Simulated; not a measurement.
# PuN, PBE: a self-consistent calculation at fixed positions

Program: an electronic-structure code (development build), plane waves with its own PAW datasets. The cell is a known structure type with other elements put in, at an estimated volume. It was generated, and needn't be a real material.

## Input

Lengths are in Å, energies in eV and positions fractional. Keys for the starting density, mixing and convergence are left out.

```yaml
crystal:
  lattice:
    - [0.0, 2.49479485, 2.49479485]
    - [2.49479485, 0.0, 2.49479485]
    - [2.49479485, 2.49479485, 0.0]
  atoms:
    - { symbol: Pu, position: [0.0, 0.0, 0.0], spin: 5.0 }
    - { symbol: "N", position: [0.5, 0.5, 0.5] }
kpoints:
  mp_grid: { grid: [6, 6, 6], shift: [0.0, 0.0, 0.0] }
magnetization:
  spin_polarized: true
scf:
  occupations: { method: fermi_dirac, width: 0.0251 }
hamiltonian:
  pseudopotentials: { kind: paw }
  xc: pbe
basis:
  ecutwfc: 420
```

## Result

- Free energy: -15458.2850 eV per cell, -7729.1425 eV per atom (its zero depends on the PAW datasets)
- Energy extrapolated to zero smearing: -15458.2794 eV per cell
- Valence electrons: 21
- k-points at the start of the run: 16
- Spin: collinear
- Total spin moment of the cell: about 4.9 μB

Electrons near each atom are the smooth valence density's integral over a sphere (radii in Å: Pu 1.40, N 1.02). The spheres may overlap, only waves up to 11 Å⁻¹ are summed, and the values aren't ionic charges. The spin moments are the program's own, from other spheres that don't overlap.

| Atom | Electrons | Spin moment, μB |
|---|---|---|
| Pu 1 | 13.35 | 4.32 |
| N 2 | 4.82 | -0.25 |

Long-wave Fourier components of the smooth valence density, as the integral over the cell of the density times exp(-iG·r), in electrons:

| h k l | d, Å | Re | Im |
|---|---|---|---|
| 0 0 1 | 2.881 | 3.70 | 0.00 |
| 0 1 0 | 2.881 | 3.70 | 0.00 |
| 1 0 0 | 2.881 | 3.70 | 0.00 |
| 1 1 1 | 2.881 | 3.70 | 0.00 |
| 0 1 1 | 2.495 | 8.52 | 0.00 |
| 1 0 1 | 2.495 | 8.52 | 0.00 |
| 1 1 0 | 2.495 | 8.52 | 0.00 |
| 1 2 1 | 1.764 | 3.89 | 0.00 |
| 2 1 1 | 1.764 | 3.89 | 0.00 |
| 0 1 -1 | 1.764 | 3.89 | 0.00 |
| 1 0 -1 | 1.764 | 3.89 | 0.00 |
| 1 1 2 | 1.764 | 3.89 | 0.00 |
| 1 -1 0 | 1.764 | 3.89 | 0.00 |
| 0 1 2 | 1.504 | 0.17 | 0.00 |

This state isn't known to be the ground state. An open f shell has many self-consistent states, and a run often ends in a higher one.
